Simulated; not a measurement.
# Cd4In4Ho4, a composed functional: a self-consistent calculation at fixed positions

Program: an electronic-structure code (development build), plane waves with its own PAW datasets. The cell is a known structure type with other elements put in, then strained and with its atoms displaced. It was generated, and needn't be a real material.

## Input

Lengths are in Å, energies in eV and positions fractional. Keys for the starting density, mixing and convergence are left out.

```yaml
crystal:
  lattice:
    - [7.941988, -0.004705, 0.136163]
    - [-0.002774, 4.511313, -0.040054]
    - [0.157667, -0.078659, 8.860616]
  atoms:
    - { symbol: Cd, position: [0.146328, 0.248063, 0.060443] }
    - { symbol: Cd, position: [0.369759, 0.739024, 0.561576] }
    - { symbol: Cd, position: [0.640972, 0.254057, 0.434035] }
    - { symbol: Cd, position: [0.865918, 0.753236, 0.932711] }
    - { symbol: In, position: [0.263803, 0.245751, 0.377401] }
    - { symbol: In, position: [0.240893, 0.73419, 0.870673] }
    - { symbol: In, position: [0.77843, 0.247534, 0.128652] }
    - { symbol: In, position: [0.729706, 0.739481, 0.635648] }
    - { symbol: Ho, position: [0.035344, 0.251009, 0.688681] }
    - { symbol: Ho, position: [0.467919, 0.737942, 0.180341] }
    - { symbol: Ho, position: [0.536059, 0.257031, 0.823371] }
    - { symbol: Ho, position: [0.960341, 0.753164, 0.318732] }
kpoints:
  mp_grid: { grid: [3, 4, 2], shift: [0.0, 0.0, 0.0] }
magnetization:
  spin_polarized: false
scf:
  occupations: { method: fermi_dirac, width: 0.0434 }
  lower_state_search: "off"
hamiltonian:
  pseudopotentials: { kind: paw }
  xc:
    exchange: { pbe: { weight: 1.0, kappa: 0.895, mu: 0.1478 } }
    correlation: { pbe: { weight: 1.0, beta: 0.0485 } }
basis:
  ecutwfc: 420
```

## Result

- Free energy: -99954.6643 eV per cell, -8329.5554 eV per atom (its zero depends on the PAW datasets)
- Energy extrapolated to zero smearing: -99954.1441 eV per cell
- Valence electrons: 216
- k-points at the start of the run: 14
- Spin: not polarised

Electrons near each atom are the smooth valence density's integral over a sphere (radii in Å: Cd 1.40, In 1.40, Ho 1.40). The spheres may overlap, only waves up to 11 Å⁻¹ are summed, and the values aren't ionic charges.

| Atom | Electrons |
|---|---|
| Cd 1 | 18.78 |
| Cd 2 | 18.77 |
| Cd 3 | 18.76 |
| Cd 4 | 18.79 |
| In 5 | 11.57 |
| In 6 | 11.60 |
| In 7 | 11.59 |
| In 8 | 11.59 |
| Ho 9 | 18.88 |
| Ho 10 | 18.88 |
| Ho 11 | 18.90 |
| Ho 12 | 18.88 |

Long-wave Fourier components of the smooth valence density, as its integral over the cell times exp(-iG·r), in electrons:

| h k l | d, Å | Re | Im |
|---|---|---|---|
| 0 0 1 | 8.856 | 1.48 | 1.16 |
| 1 0 0 | 7.938 | -0.76 | 0.68 |
| 1 0 1 | 6.016 | 16.8 | -0.96 |
| 1 0 -1 | 5.811 | 15.6 | -1.25 |
| 0 1 0 | 4.511 | -4.05 | -0.15 |
| 0 0 2 | 4.428 | 0.08 | 3.25 |
| 0 1 -1 | 4.048 | -5.55 | 0.63 |
| 0 1 1 | 3.991 | 6.76 | -2.46 |
| 2 0 0 | 3.969 | 10.9 | 2.25 |
| 1 0 2 | 3.926 | -10.4 | -1.64 |
| 1 -1 0 | 3.923 | 4.77 | 2.46 |
| 1 1 0 | 3.921 | 2.04 | -0.55 |
| 1 0 -2 | 3.811 | 5.88 | -3.99 |
| 2 0 1 | 3.670 | 6.46 | 1.58 |

This state isn't known to be the ground state.
